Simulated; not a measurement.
# Zn4Tb2Cu4, r2SCAN +U: a self-consistent calculation at fixed positions

Program: an electronic-structure code (development build), plane waves with its own PAW datasets. The cell is a known structure type with other elements put in, at an estimated volume. It was generated, and needn't be a real material.

## Input

Lengths are in Å, energies in eV and positions fractional. Keys for the starting density, mixing and convergence are left out.

```yaml
crystal:
  lattice:
    - [0.0, 4.19436968, 0.0]
    - [8.38873936, 0.0, 0.0]
    - [2.09718484, 2.09718484, -5.45635275]
  atoms:
    - { symbol: Zn, position: [0.3798, 0.1899, 0.2404], spin: 0.0 }
    - { symbol: Zn, position: [0.3798, 0.6899, 0.2404], spin: 0.0 }
    - { symbol: Zn, position: [0.6202, 0.3101, 0.7596], spin: 0.0 }
    - { symbol: Zn, position: [0.6202, 0.8101, 0.7596], spin: 0.0 }
    - { symbol: Tb, position: [0.0, 0.0, 0.0], spin: 6.0 }
    - { symbol: Tb, position: [0.0, 0.5, 0.0], spin: 6.0 }
    - { symbol: Cu, position: [0.75, 0.125, 0.5], spin: 1.0 }
    - { symbol: Cu, position: [0.75, 0.625, 0.5], spin: 1.0 }
    - { symbol: Cu, position: [0.25, 0.375, 0.5], spin: 1.0 }
    - { symbol: Cu, position: [0.25, 0.875, 0.5], spin: 1.0 }
kpoints:
  mp_grid: { grid: [5, 3, 4], shift: [0.0, 0.0, 0.0] }
magnetization:
  spin_polarized: true
scf:
  occupations: { method: fermi_dirac, width: 0.0277 }
hamiltonian:
  pseudopotentials: { kind: paw }
  xc: r2scan
  hubbard:
    projectors: all-electron-ortho-atomic
    sites:
      - { species: Cu, l: d, u_eff: 3.06 }
      - { species: Tb, l: f, u_eff: 4.18 }
basis:
  ecutwfc: 500
```

## Result

- Free energy: -59741.5747 eV per cell, -5974.1575 eV per atom (its zero depends on the PAW datasets)
- Energy extrapolated to zero smearing: -59741.5678 eV per cell
- Valence electrons: 162
- k-points at the start of the run: 31
- Spin: collinear
- Total spin moment of the cell: about 13.2 μB

Electrons near each atom are the smooth valence density's integral over a sphere (radii in Å: Zn 1.40, Tb 1.40, Cu 1.40). The spheres may overlap, only waves up to 11 Å⁻¹ are summed, and the values aren't ionic charges. The spin moments are the program's own, from other spheres that don't overlap.

| Atom | Electrons | Spin moment, μB |
|---|---|---|
| Zn 1 | 11.39 | 0.01 |
| Zn 2 | 11.39 | 0.01 |
| Zn 3 | 11.39 | 0.01 |
| Zn 4 | 11.39 | 0.01 |
| Tb 5 | 16.45 | 6.23 |
| Tb 6 | 16.45 | 6.23 |
| Cu 7 | 18.47 | 0.01 |
| Cu 8 | 18.47 | 0.01 |
| Cu 9 | 18.47 | 0.01 |
| Cu 10 | 18.47 | 0.01 |

Long-wave Fourier components of the smooth valence density, as its integral over the cell times exp(-iG·r), in electrons:

| h k l | d, Å | Re | Im |
|---|---|---|---|
| 0 0 1 | 5.456 | -35.6 | 0.00 |
| 0 2 0 | 3.915 | -0.83 | 0.00 |
| 0 2 1 | 3.915 | -0.83 | 0.00 |
| 1 0 0 | 3.915 | -0.81 | 0.00 |
| 1 0 1 | 3.915 | -0.82 | 0.00 |
| 1 2 1 | 2.966 | -2.15 | 0.00 |
| 1 -2 0 | 2.966 | -2.16 | 0.00 |
| 0 2 -1 | 2.748 | 41.7 | 0.00 |
| 1 0 -1 | 2.748 | 41.7 | 0.00 |
| 0 2 2 | 2.748 | 41.7 | 0.00 |
| 1 0 2 | 2.748 | 41.7 | 0.00 |
| 0 0 2 | 2.728 | 45.1 | 0.00 |
| 1 2 0 | 2.606 | 76.5 | 0.00 |
| 1 2 2 | 2.606 | 76.5 | 0.00 |

This state isn't known to be the ground state. An open f shell has many self-consistent states, and a run often ends in a higher one.
